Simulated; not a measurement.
# Tm2Co2AlC, PBE: a self-consistent calculation at fixed positions

Program: an electronic-structure code (development build), plane waves with its own PAW datasets. The cell is a known structure type with other elements put in, at an estimated volume. It was generated, and needn't be a real material.

## Input

Lengths are in Å, energies in eV and positions fractional. Keys for the starting density, mixing and convergence are left out.

```yaml
crystal:
  lattice:
    - [-2.02097307, 2.95415316, 4.39106675]
    - [4.04194512, 0.0, 0.0]
    - [2.02097307, 2.95415316, -4.39106675]
  atoms:
    - { symbol: Tm, position: [0.18923, 0.68923, 0.81077] }
    - { symbol: Tm, position: [0.81077, 0.31077, 0.18923] }
    - { symbol: Co, position: [0.29332, 0.0, 0.29332] }
    - { symbol: Co, position: [0.70668, 0.0, 0.70668] }
    - { symbol: Al, position: [0.5, 0.5, 0.5] }
    - { symbol: C, position: [0.0, 0.0, 0.0] }
kpoints:
  mp_grid: { grid: [4, 5, 4], shift: [0.5, 0.0, 0.5] }
magnetization:
  spin_polarized: true
scf:
  occupations: { method: gaussian, width: 0.1798 }
hamiltonian:
  pseudopotentials: { kind: paw }
  xc: pbe
basis:
  ecutwfc: 420
```

## Result

- Free energy: -36865.9372 eV per cell, -6144.3229 eV per atom (its zero depends on the PAW datasets)
- Energy extrapolated to zero smearing: -36865.7825 eV per cell
- Valence electrons: 87
- k-points at the start of the run: 40 (the crystal's symmetry wasn't imposed)
- Spin: collinear
- Total spin moment of the cell: about 2.9 μB

Electrons near each atom are the smooth valence density's integral over a sphere (radii in Å: Tm 1.40, Co 1.39, Al 1.40, C 1.06). The spheres may overlap, only waves up to 11 Å⁻¹ are summed, and the values aren't ionic charges. The spin moments are the program's own, from other spheres that don't overlap.

| Atom | Electrons | Spin moment, μB |
|---|---|---|
| Tm 1 | 20.82 | 1.42 |
| Tm 2 | 20.82 | 1.42 |
| Co 3 | 17.37 | 0.02 |
| Co 4 | 17.37 | 0.02 |
| Al 5 | 2.34 | 0.00 |
| C 6 | 4.07 | 0.01 |

Long-wave Fourier components of the smooth valence density, as its integral over the cell times exp(-iG·r), in electrons:

| h k l | d, Å | Re | Im |
|---|---|---|---|
| 0 0 1 | 4.902 | 7.96 | 0.00 |
| 1 0 0 | 4.902 | 7.96 | 0.00 |
| 1 0 -1 | 4.391 | 7.02 | 0.00 |
| 1 -1 -1 | 3.672 | 16.5 | 0.00 |
| 0 1 0 | 3.672 | 16.5 | 0.00 |
| 0 1 1 | 3.336 | -37.1 | 0.00 |
| 1 -1 0 | 3.336 | -37.1 | 0.00 |
| 1 0 1 | 2.954 | 12.6 | 0.00 |
| 1 -1 -2 | 2.656 | 17.1 | 0.00 |
| 2 -1 -1 | 2.656 | 17.1 | 0.00 |
| 0 1 -1 | 2.656 | 17.1 | 0.00 |
| 1 1 0 | 2.656 | 17.1 | 0.00 |
| 1 0 -2 | 2.623 | -30.9 | 0.00 |
| 2 0 -1 | 2.623 | -30.9 | 0.00 |

This state isn't known to be the ground state. An open f shell has many self-consistent states, and a run often ends in a higher one.
